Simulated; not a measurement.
# Sr2SbFeO6, PBE: a self-consistent calculation at fixed positions

Program: an electronic-structure code (development build), plane waves with its own PAW datasets. The cell is a known structure type with other elements put in, then strained and with its atoms displaced. It was generated, and needn't be a real material.

## Input

Lengths are in Å, energies in eV and positions fractional. Keys for the starting density, mixing and convergence are left out.

```yaml
crystal:
  lattice:
    - [-0.101023, 5.378444, -0.001786]
    - [5.396884, -0.101023, 0.049509]
    - [2.611919, 2.640009, -4.076942]
  atoms:
    - { symbol: Sr, position: [0.261896, 0.748315, 0.494127] }
    - { symbol: Sr, position: [0.772874, 0.244769, 0.497405] }
    - { symbol: Sb, position: [0.967881, 0.989081, 0.007974] }
    - { symbol: Fe, position: [0.483391, 0.48509, 0.015268] }
    - { symbol: O, position: [0.768104, 0.765347, 0.476904] }
    - { symbol: O, position: [0.229238, 0.214233, 0.542835] }
    - { symbol: O, position: [0.280474, 0.285944, 0.924977] }
    - { symbol: O, position: [0.281626, 0.787659, 0.950693] }
    - { symbol: O, position: [0.782016, 0.796, 0.94562] }
    - { symbol: O, position: [0.790275, 0.268845, 0.943114] }
kpoints:
  mp_grid: { grid: [4, 4, 5], shift: [0.0, 0.0, 0.5] }
magnetization:
  spin_polarized: false
scf:
  occupations: { method: fermi_dirac }
  lower_state_search: "off"
hamiltonian:
  pseudopotentials: { kind: paw }
  xc: pbe
basis:
  ecutwfc: 420
```

## Result

- Free energy: -21458.9491 eV per cell, -2145.8949 eV per atom (its zero depends on the PAW datasets)
- Energy extrapolated to zero smearing: -21458.8401 eV per cell
- Valence electrons: 87
- k-points at the start of the run: 42
- Spin: not polarised

Electrons near each atom are the smooth valence density's integral over a sphere (radii in Å: Sr 1.40, Sb 1.40, Fe 1.40, O 0.95). The spheres may overlap, only waves up to 11 Å⁻¹ are summed, and the values aren't ionic charges.

| Atom | Electrons |
|---|---|
| Sr 1 | 8.08 |
| Sr 2 | 8.10 |
| Sb 3 | 15.26 |
| Fe 4 | 16.00 |
| O 5 | 5.74 |
| O 6 | 5.76 |
| O 7 | 5.74 |
| O 8 | 5.71 |
| O 9 | 5.99 |
| O 10 | 5.85 |

Long-wave Fourier components of the smooth valence density, as its integral over the cell times exp(-iG·r), in electrons:

| h k l | d, Å | Re | Im |
|---|---|---|---|
| 0 1 0 | 4.544 | 0.72 | -0.59 |
| 1 0 1 | 4.496 | -1.23 | 1.74 |
| 1 0 0 | 4.495 | -0.21 | 0.70 |
| 0 1 1 | 4.470 | 0.21 | 0.57 |
| 0 0 1 | 4.100 | 20.2 | 6.11 |
| 1 -1 0 | 3.881 | 21.3 | 3.66 |
| 1 1 1 | 3.738 | 20.9 | 4.10 |
| 1 -1 1 | 2.837 | 18.8 | 1.28 |
| 1 -1 -1 | 2.800 | 18.9 | 1.66 |
| 1 1 0 | 2.780 | 18.8 | 3.49 |
| 1 1 2 | 2.746 | 18.9 | 0.80 |
| 0 2 1 | 2.697 | 18.3 | 3.90 |
| 2 0 1 | 2.688 | 17.5 | 2.97 |
| 0 1 -1 | 2.456 | -5.36 | -1.32 |

This state isn't known to be the ground state.
